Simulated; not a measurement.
# YbAu2In, r2SCAN: a self-consistent calculation at fixed positions

Program: an electronic-structure code (development build), plane waves with its own PAW datasets. The cell is a known structure type with other elements put in, then strained and with its atoms displaced. It was generated, and needn't be a real material.

## Input

Lengths are in Å, energies in eV and positions fractional. Keys for the starting density, mixing and convergence are left out.

```yaml
crystal:
  lattice:
    - [-0.00557, 3.529149, 3.499763]
    - [3.474324, 0.015127, 3.479066]
    - [3.474911, 3.509039, 0.01454]
  atoms:
    - { symbol: Yb, position: [0.498787, 0.49321, 0.507723] }
    - { symbol: Au, position: [0.256399, 0.259411, 0.265782] }
    - { symbol: Au, position: [0.780008, 0.74542, 0.736158] }
    - { symbol: In, position: [0.017598, 0.006326, 0.970695] }
kpoints:
  mp_grid: { grid: [5, 5, 5], shift: [0.0, 0.0, 0.5] }
magnetization:
  spin_polarized: false
scf:
  occupations: { method: fermi_dirac }
  lower_state_search: standard
hamiltonian:
  pseudopotentials: { kind: paw }
  xc: r2scan
basis:
  ecutwfc: 500
```

## Result

- Free energy: -45747.5098 eV per cell, -11436.8774 eV per atom (its zero depends on the PAW datasets)
- Energy extrapolated to zero smearing: -45747.4422 eV per cell
- Valence electrons: 75
- k-points at the start of the run: 63
- Spin: not polarised

Electrons near each atom are the smooth valence density's integral over a sphere (radii in Å: Yb 1.40, Au 1.40, In 1.40). The spheres may overlap, only waves up to 11 Å⁻¹ are summed, and the values aren't ionic charges.

| Atom | Electrons |
|---|---|
| Yb 1 | 22.06 |
| Au 2 | 17.90 |
| Au 3 | 17.90 |
| In 4 | 11.43 |

Long-wave Fourier components of the smooth valence density, as the integral over the cell of the density times exp(-iG·r), in electrons:

| h k l | d, Å | Re | Im |
|---|---|---|---|
| 1 0 0 | 4.048 | -7.56 | -1.43 |
| 1 1 1 | 4.039 | -7.83 | 0.03 |
| 0 0 1 | 4.017 | -12.4 | 2.65 |
| 0 1 0 | 4.016 | -10.9 | -1.16 |
| 1 0 1 | 3.511 | 0.00 | 3.11 |
| 1 1 0 | 3.482 | -0.02 | 3.06 |
| 0 1 1 | 3.477 | 0.03 | 1.68 |
| 2 1 1 | 2.485 | 39.4 | -5.13 |
| 1 -1 0 | 2.473 | 39.5 | -2.83 |
| 1 1 2 | 2.469 | 39.1 | -2.02 |
| 1 0 -1 | 2.463 | 39.0 | -3.02 |
| 0 1 -1 | 2.460 | 39.3 | -0.23 |
| 1 2 1 | 2.458 | 39.2 | -2.25 |
| 2 0 1 | 2.121 | -8.31 | 0.43 |

This state isn't known to be the ground state.
